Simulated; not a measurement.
# K2Sn2As2Ge4Ca2Be4, r2SCAN: a self-consistent calculation at fixed positions

Program: an electronic-structure code (development build), plane waves with its own PAW datasets. The cell is a stack of two films. It was generated, and needn't be a real material.

## Input

Lengths are in Å, energies in eV and positions fractional. Keys for the starting density, mixing and convergence are left out.

```yaml
crystal:
  lattice:
    - [11.993813, 0.035918, -0.037675]
    - [-0.333187, -4.191722, -0.024253]
    - [-0.025694, 0.049878, 8.184964]
  atoms:
    - { symbol: K, position: [0.019034, 0.558654, 0.175598] }
    - { symbol: K, position: [0.511543, 0.258393, 0.108605] }
    - { symbol: Sn, position: [0.3251, 0.695299, 0.36613] }
    - { symbol: Sn, position: [0.784518, 0.864152, 0.124389] }
    - { symbol: As, position: [0.703877, 0.333217, 0.323932] }
    - { symbol: As, position: [0.199209, 0.185322, 0.281298] }
    - { symbol: Ge, position: [0.44315, 0.282156, 0.829764] }
    - { symbol: Ge, position: [0.71378, 0.784814, 0.62421] }
    - { symbol: Ca, position: [0.805719, 0.317754, 0.846857] }
    - { symbol: Ca, position: [0.336141, 0.803539, 0.666883] }
    - { symbol: Be, position: [0.184927, 0.319679, 0.844612] }
    - { symbol: Be, position: [0.972443, 0.818554, 0.630052] }
    - { symbol: Ge, position: [0.065938, 0.280572, 0.629812] }
    - { symbol: Ge, position: [0.065985, 0.83629, 0.829832] }
    - { symbol: Be, position: [0.561267, 0.285823, 0.618024] }
    - { symbol: Be, position: [0.573925, 0.817646, 0.856645] }
kpoints:
  mp_grid: { grid: [2, 4, 3], shift: [0.0, 0.0, 0.0] }
magnetization:
  spin_polarized: false
scf:
  occupations: { method: fermi_dirac, width: 0.0423 }
  lower_state_search: "off"
hamiltonian:
  pseudopotentials: { kind: paw }
  xc: r2scan
basis:
  ecutwfc: 500
```

## Result

- Free energy: -46112.3359 eV per cell, -2882.0210 eV per atom (its zero depends on the PAW datasets)
- Energy extrapolated to zero smearing: -46112.3180 eV per cell
- Valence electrons: 160
- k-points at the start of the run: 14
- Spin: not polarised

Electrons near each atom are the smooth valence density's integral over a sphere (radii in Å: K 1.40, Sn 1.40, As 1.40, Ge 1.40, Ca 1.40, Be 1.31). The spheres may overlap, only waves up to 11 Å⁻¹ are summed, and the values aren't ionic charges.

| Atom | Electrons |
|---|---|
| K 1 | 7.90 |
| K 2 | 8.03 |
| Sn 3 | 12.35 |
| Sn 4 | 12.22 |
| As 5 | 13.83 |
| As 6 | 13.97 |
| Ge 7 | 13.12 |
| Ge 8 | 12.70 |
| Ca 9 | 8.40 |
| Ca 10 | 8.63 |
| Be 11 | 1.55 |
| Be 12 | 1.99 |
| Ge 13 | 13.01 |
| Ge 14 | 13.12 |
| Be 15 | 1.43 |
| Be 16 | 1.45 |

Long-wave Fourier components of the smooth valence density, as its integral over the cell times exp(-iG·r), in electrons:

| h k l | d, Å | Re | Im |
|---|---|---|---|
| 1 0 0 | 11.953 | 3.76 | -0.68 |
| 0 0 1 | 8.184 | -4.09 | 4.85 |
| 1 0 -1 | 6.776 | -0.83 | 5.85 |
| 1 0 1 | 6.730 | 3.30 | 13.8 |
| 2 0 0 | 5.976 | -17.9 | -9.38 |
| 2 0 -1 | 4.843 | 22.5 | -19.7 |
| 2 0 1 | 4.810 | 16.5 | 36.2 |
| 0 1 0 | 4.191 | -0.62 | -9.41 |
| 0 0 2 | 4.092 | -40.8 | -0.20 |
| 1 -1 0 | 4.060 | 6.97 | -9.37 |
| 3 0 0 | 3.984 | 12.0 | -49.0 |
| 1 0 -2 | 3.880 | -22.0 | 20.8 |
| 1 0 2 | 3.863 | 11.3 | 0.77 |
| 1 1 0 | 3.857 | 0.20 | 4.50 |

This state isn't known to be the ground state.
